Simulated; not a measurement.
# Mn4C4O12, PBE +U: a self-consistent calculation at fixed positions

Program: an electronic-structure code (development build), plane waves with its own PAW datasets. The cell matches entry 9007690 of the Crystallography Open Database, at 0.969 times its volume per atom.

## Input

Lengths are in Å, energies in eV and positions fractional. Keys for the starting density, mixing and convergence are left out.

```yaml
crystal:
  lattice:
    - [2.36128933, 1.36329326, 5.15834837]
    - [-2.36128933, 1.36329326, 5.15834837]
    - [0.0, -5.45317306, 10.31669674]
  atoms:
    - { symbol: Mn, position: [0.0, 0.0, 0.0] }
    - { symbol: Mn, position: [0.0, 0.0, 0.5] }
    - { symbol: Mn, position: [0.5, 0.5, 0.25] }
    - { symbol: Mn, position: [0.5, 0.5, 0.75] }
    - { symbol: C, position: [0.25, 0.25, 0.125] }
    - { symbol: C, position: [0.25, 0.25, 0.625] }
    - { symbol: C, position: [0.75, 0.75, 0.375] }
    - { symbol: C, position: [0.75, 0.75, 0.875] }
    - { symbol: O, position: [0.51975, 0.98025, 0.125] }
    - { symbol: O, position: [0.51975, 0.98025, 0.625] }
    - { symbol: O, position: [0.25, 0.51975, 0.490125] }
    - { symbol: O, position: [0.25, 0.51975, 0.990125] }
    - { symbol: O, position: [0.98025, 0.25, 0.259875] }
    - { symbol: O, position: [0.98025, 0.25, 0.759875] }
    - { symbol: O, position: [0.48025, 0.01975, 0.375] }
    - { symbol: O, position: [0.48025, 0.01975, 0.875] }
    - { symbol: O, position: [0.75, 0.48025, 0.009875] }
    - { symbol: O, position: [0.75, 0.48025, 0.509875] }
    - { symbol: O, position: [0.01975, 0.75, 0.240125] }
    - { symbol: O, position: [0.01975, 0.75, 0.740125] }
kpoints:
  mp_grid: { grid: [5, 5, 3], shift: [0.0, 0.0, 0.0] }
magnetization:
  spin_polarized: true
scf:
  occupations: { method: fermi_dirac, width: 0.0241 }
hamiltonian:
  pseudopotentials: { kind: paw }
  xc: pbe
  hubbard:
    projectors: all-electron-ortho-atomic
    sites: [{ species: Mn, l: d, u_eff: 4.44 }]
basis:
  ecutwfc: 420
```

## Result

- Free energy: -23404.3338 eV per cell, -1170.2167 eV per atom (its zero depends on the PAW datasets)
- Energy extrapolated to zero smearing: -23404.3338 eV per cell
- Valence electrons: 148
- k-points at the start of the run: 38 (the crystal's symmetry wasn't imposed)
- Spin: collinear
- Total spin moment of the cell: about 0.0 μB

Electrons near each atom are the smooth valence density's integral over a sphere (radii in Å: Mn 1.40, C 1.06, O 0.95). The spheres may overlap, only waves up to 11 Å⁻¹ are summed, and the values aren't ionic charges. The spin moments are the program's own, from other spheres that don't overlap.

| Atom | Electrons | Spin moment, μB |
|---|---|---|
| Mn 1 | 14.10 | 4.26 |
| Mn 2 | 14.10 | 4.26 |
| Mn 3 | 14.10 | -4.26 |
| Mn 4 | 14.10 | -4.26 |
| C 5 | 6.12 | 0.00 |
| C 6 | 6.12 | 0.00 |
| C 7 | 6.12 | 0.00 |
| C 8 | 6.12 | 0.00 |
| O 9 | 6.02 | 0.00 |
| O 10 | 6.02 | 0.00 |
| O 11 | 6.02 | 0.00 |
| O 12 | 6.02 | 0.00 |
| O 13 | 6.02 | 0.00 |
| O 14 | 6.02 | 0.00 |
| O 15 | 6.02 | 0.00 |
| O 16 | 6.02 | 0.00 |
| O 17 | 6.02 | 0.00 |
| O 18 | 6.02 | 0.00 |
| O 19 | 6.02 | 0.00 |
| O 20 | 6.02 | 0.00 |

Long-wave Fourier components of the smooth valence density, as its integral over the cell times exp(-iG·r), in electrons:

| h k l | d, Å | Re | Im |
|---|---|---|---|
| 1 1 0 | 3.616 | 20.9 | 0.00 |
| 0 1 2 | 3.616 | 20.9 | 0.00 |
| 1 0 2 | 3.616 | 20.9 | 0.00 |
| 1 1 4 | 2.811 | 59.9 | 0.00 |
| 1 2 2 | 2.811 | 59.9 | 0.00 |
| 2 1 2 | 2.811 | 59.9 | 0.00 |
| 2 2 4 | 2.579 | -17.6 | 0.00 |
| 0 1 -2 | 2.361 | 22.9 | 0.00 |
| 1 0 -2 | 2.361 | 22.9 | 0.00 |
| 1 -1 0 | 2.361 | 22.9 | 0.00 |
| 0 1 4 | 2.147 | -29.8 | 0.00 |
| 1 0 4 | 2.147 | 29.8 | 0.00 |
| 1 2 0 | 2.147 | -29.8 | 0.00 |
| 2 1 0 | 2.147 | 29.8 | 0.00 |

This state isn't known to be the ground state.
